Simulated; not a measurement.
# Bi2Mn2Br2S4, PBEsol: a self-consistent calculation at fixed positions

Program: an electronic-structure code (development build), plane waves with its own PAW datasets. The cell is a known structure type with other elements put in, at an estimated volume. It was generated, and needn't be a real material.

## Input

Lengths are in Å, energies in eV and positions fractional. Keys for the starting density, mixing and convergence are left out.

```yaml
crystal:
  lattice:
    - [0.0, 3.8793335, 0.0]
    - [6.27394218, -1.93966625, 0.0]
    - [0.17305169, 0.0, -9.26546689]
  atoms:
    - { symbol: Bi, position: [0.28313, 0.56626, 0.30409] }
    - { symbol: Bi, position: [0.71687, 0.43374, 0.69591] }
    - { symbol: Mn, position: [0.0, 0.0, 0.5] }
    - { symbol: Mn, position: [0.0, 0.0, 0.0] }
    - { symbol: Br, position: [0.63792, 0.27584, 0.0724] }
    - { symbol: Br, position: [0.36208, 0.72416, 0.9276] }
    - { symbol: S, position: [0.9196, 0.8392, 0.2559] }
    - { symbol: S, position: [0.0804, 0.1608, 0.7441] }
    - { symbol: S, position: [0.3567, 0.7134, 0.5534] }
    - { symbol: S, position: [0.6433, 0.2866, 0.4466] }
kpoints:
  mp_grid: { grid: [5, 3, 2], shift: [0.5, 0.0, 0.5] }
magnetization:
  spin_polarized: false
scf:
  occupations: { method: gaussian, width: 0.0297 }
  lower_state_search: "off"
hamiltonian:
  pseudopotentials: { kind: paw }
  xc: pbesol
basis:
  ecutwfc: 420
```

## Result

- Free energy: -41234.2799 eV per cell, -4123.4280 eV per atom (its zero depends on the PAW datasets)
- Energy extrapolated to zero smearing: -41234.2711 eV per cell
- Valence electrons: 98
- k-points at the start of the run: 15
- Spin: not polarised

Electrons near each atom are the smooth valence density's integral over a sphere (radii in Å: Bi 1.40, Mn 1.40, Br 1.40, S 1.32). The spheres may overlap, only waves up to 11 Å⁻¹ are summed, and the values aren't ionic charges.

| Atom | Electrons |
|---|---|
| Bi 1 | 12.78 |
| Bi 2 | 12.78 |
| Mn 3 | 14.10 |
| Mn 4 | 14.06 |
| Br 5 | 6.02 |
| Br 6 | 6.02 |
| S 7 | 5.31 |
| S 8 | 5.31 |
| S 9 | 5.30 |
| S 10 | 5.30 |

Long-wave Fourier components of the smooth valence density, as its integral over the cell times exp(-iG·r), in electrons:

| h k l | d, Å | Re | Im |
|---|---|---|---|
| 0 0 1 | 9.265 | -8.51 | 0.00 |
| 0 1 0 | 6.273 | 5.45 | 0.00 |
| 0 1 1 | 5.240 | 16.5 | 0.00 |
| 0 1 -1 | 5.150 | -1.78 | 0.00 |
| 0 0 2 | 4.633 | 12.2 | 0.00 |
| 0 1 2 | 3.760 | 23.9 | 0.00 |
| 1 -1 0 | 3.706 | 16.0 | 0.00 |
| 1 0 0 | 3.706 | 16.0 | 0.00 |
| 0 1 -2 | 3.694 | 37.9 | 0.00 |
| 1 -1 -1 | 3.448 | -8.76 | 0.00 |
| 1 0 1 | 3.448 | -8.76 | 0.00 |
| 1 0 -1 | 3.435 | 9.96 | 0.00 |
| 1 -1 1 | 3.435 | 9.96 | 0.00 |
| 0 2 0 | 3.136 | 19.0 | 0.00 |

This state isn't known to be the ground state.
